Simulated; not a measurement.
# GeRb2F6, a composed functional: a self-consistent calculation at fixed positions

Program: an electronic-structure code (development build), plane waves with its own PAW datasets. The cell is a known structure type with other elements put in, at an estimated volume. It was generated, and needn't be a real material.

## Input

Lengths are in Å, energies in eV and positions fractional. Keys for the starting density, mixing and convergence are left out.

```yaml
crystal:
  lattice:
    - [0.0, 4.343698, 4.343698]
    - [4.343698, 0.0, 4.343698]
    - [4.343698, 4.343698, 0.0]
  atoms:
    - { symbol: Ge, position: [0.0, 0.0, 0.0] }
    - { symbol: Rb, position: [0.25, 0.25, 0.25] }
    - { symbol: Rb, position: [0.75, 0.75, 0.75] }
    - { symbol: F, position: [0.79, 0.21, 0.21] }
    - { symbol: F, position: [0.21, 0.79, 0.21] }
    - { symbol: F, position: [0.21, 0.79, 0.79] }
    - { symbol: F, position: [0.79, 0.21, 0.79] }
    - { symbol: F, position: [0.21, 0.21, 0.79] }
    - { symbol: F, position: [0.79, 0.79, 0.21] }
kpoints:
  mp_grid: { grid: [4, 4, 4], shift: [0.0, 0.0, 0.0] }
magnetization:
  spin_polarized: false
scf:
  occupations: { method: gaussian, width: 0.0523 }
  lower_state_search: "off"
hamiltonian:
  pseudopotentials: { kind: paw }
  xc: { exchange: pbe, correlation: lyp }
basis:
  ecutwfc: 420
```

## Result

- Free energy: -15693.2807 eV per cell, -1743.6979 eV per atom (its zero depends on the PAW datasets)
- Energy extrapolated to zero smearing: -15693.2807 eV per cell
- Valence electrons: 74
- k-points at the start of the run: 8
- Spin: not polarised

Electrons near each atom are the smooth valence density's integral over a sphere (radii in Å: Ge 1.40, Rb 1.40, F 0.96). The spheres may overlap, only waves up to 11 Å⁻¹ are summed, and the values aren't ionic charges.

| Atom | Electrons |
|---|---|
| Ge 1 | 14.97 |
| Rb 2 | 7.45 |
| Rb 3 | 7.45 |
| F 4 | 6.72 |
| F 5 | 6.72 |
| F 6 | 6.72 |
| F 7 | 6.72 |
| F 8 | 6.72 |
| F 9 | 6.72 |

Long-wave Fourier components of the smooth valence density, as its integral over the cell times exp(-iG·r), in electrons:

| h k l | d, Å | Re | Im |
|---|---|---|---|
| 0 0 1 | 5.016 | 21.2 | 0.00 |
| 0 1 0 | 5.016 | 21.2 | 0.00 |
| 1 0 0 | 5.016 | 21.2 | 0.00 |
| 1 1 1 | 5.016 | 21.2 | 0.00 |
| 0 1 1 | 4.344 | 13.4 | 0.00 |
| 1 0 1 | 4.344 | 13.4 | 0.00 |
| 1 1 0 | 4.344 | 13.4 | 0.00 |
| 0 1 -1 | 3.071 | 9.74 | 0.00 |
| 1 0 -1 | 3.071 | 9.74 | 0.00 |
| 1 1 2 | 3.071 | 9.74 | 0.00 |
| 1 2 1 | 3.071 | 9.74 | 0.00 |
| 1 -1 0 | 3.071 | 9.74 | 0.00 |
| 2 1 1 | 3.071 | 9.74 | 0.00 |
| 0 1 2 | 2.619 | 6.84 | 0.00 |

This state isn't known to be the ground state.
